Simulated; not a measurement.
# YS2Pb3, a composed functional: a self-consistent calculation at fixed positions

Program: an electronic-structure code (development build), plane waves with its own PAW datasets. The cell is a known structure type with other elements put in, then strained and with its atoms displaced. It was generated, and needn't be a real material.

## Input

Lengths are in Å, energies in eV and positions fractional. Keys for the starting density, mixing and convergence are left out.

```yaml
crystal:
  lattice:
    - [7.206576, 0.293102, 0.093086]
    - [-3.349453, 5.809727, -0.184061]
    - [0.051426, -0.087725, 3.904805]
  atoms:
    - { symbol: "Y", position: [0.007535, 0.978791, 0.968111] }
    - { symbol: S, position: [0.330939, 0.667843, 0.027831] }
    - { symbol: S, position: [0.661086, 0.320543, 0.932947] }
    - { symbol: Pb, position: [0.477485, 0.979225, 0.46276] }
    - { symbol: Pb, position: [0.474617, 0.505028, 0.565903] }
    - { symbol: Pb, position: [0.990294, 0.504943, 0.445106] }
kpoints:
  mp_grid: { grid: [2, 2, 3], shift: [0, 0, 0] }
magnetization:
  spin_polarized: false
scf:
  occupations: { method: gaussian, width: 0.0284 }
hamiltonian:
  pseudopotentials: { kind: paw }
  xc: { exchange: pbe, correlation: pbe, exx: { coeff: 0.353 } }
basis:
  ecutwfc: 420
```

## Result

The hybrid ran on the mesh above. Its free energy and density were then corrected to a 3×3×5 mesh, by adding the change that a PBE run showed between the two meshes.

- Free energy: -41378.8829 eV per cell, -6896.4805 eV per atom (its zero depends on the PAW datasets)
- Valence electrons: 65
- k-points at the start of the run: 8
- Spin: not polarised

Electrons near each atom are the smooth valence density's integral over a sphere (radii in Å: Y 1.40, S 1.32, Pb 1.40). The spheres may overlap, only waves up to 11 Å⁻¹ are summed, and the values aren't ionic charges.

| Atom | Electrons |
|---|---|
| Y 1 | 8.52 |
| S 2 | 5.54 |
| S 3 | 5.35 |
| Pb 4 | 12.06 |
| Pb 5 | 12.05 |
| Pb 6 | 11.96 |

Long-wave Fourier components of the smooth valence density, as its integral over the cell times exp(-iG·r), in electrons:

| h k l | d, Å | Re | Im |
|---|---|---|---|
| 1 0 0 | 6.390 | -7.95 | -3.35 |
| 0 1 0 | 5.936 | -7.76 | 3.17 |
| 1 -1 0 | 5.930 | -8.54 | -0.51 |
| 0 0 1 | 3.901 | -13.3 | 0.56 |
| 1 1 0 | 3.597 | 4.30 | -0.57 |
| 2 -1 0 | 3.593 | 4.46 | -4.35 |
| 1 -2 0 | 3.349 | 3.47 | -1.94 |
| 0 1 -1 | 3.333 | 8.26 | 0.87 |
| 1 -1 1 | 3.332 | 11.3 | 7.16 |
| 1 0 1 | 3.330 | 8.93 | -2.13 |
| 1 0 -1 | 3.329 | 11.1 | 4.78 |
| 2 0 0 | 3.195 | 25.7 | 4.93 |
| 0 1 1 | 3.191 | 11.2 | -2.17 |
| 1 -1 -1 | 3.190 | 9.31 | -9.59 |

This state isn't known to be the ground state.
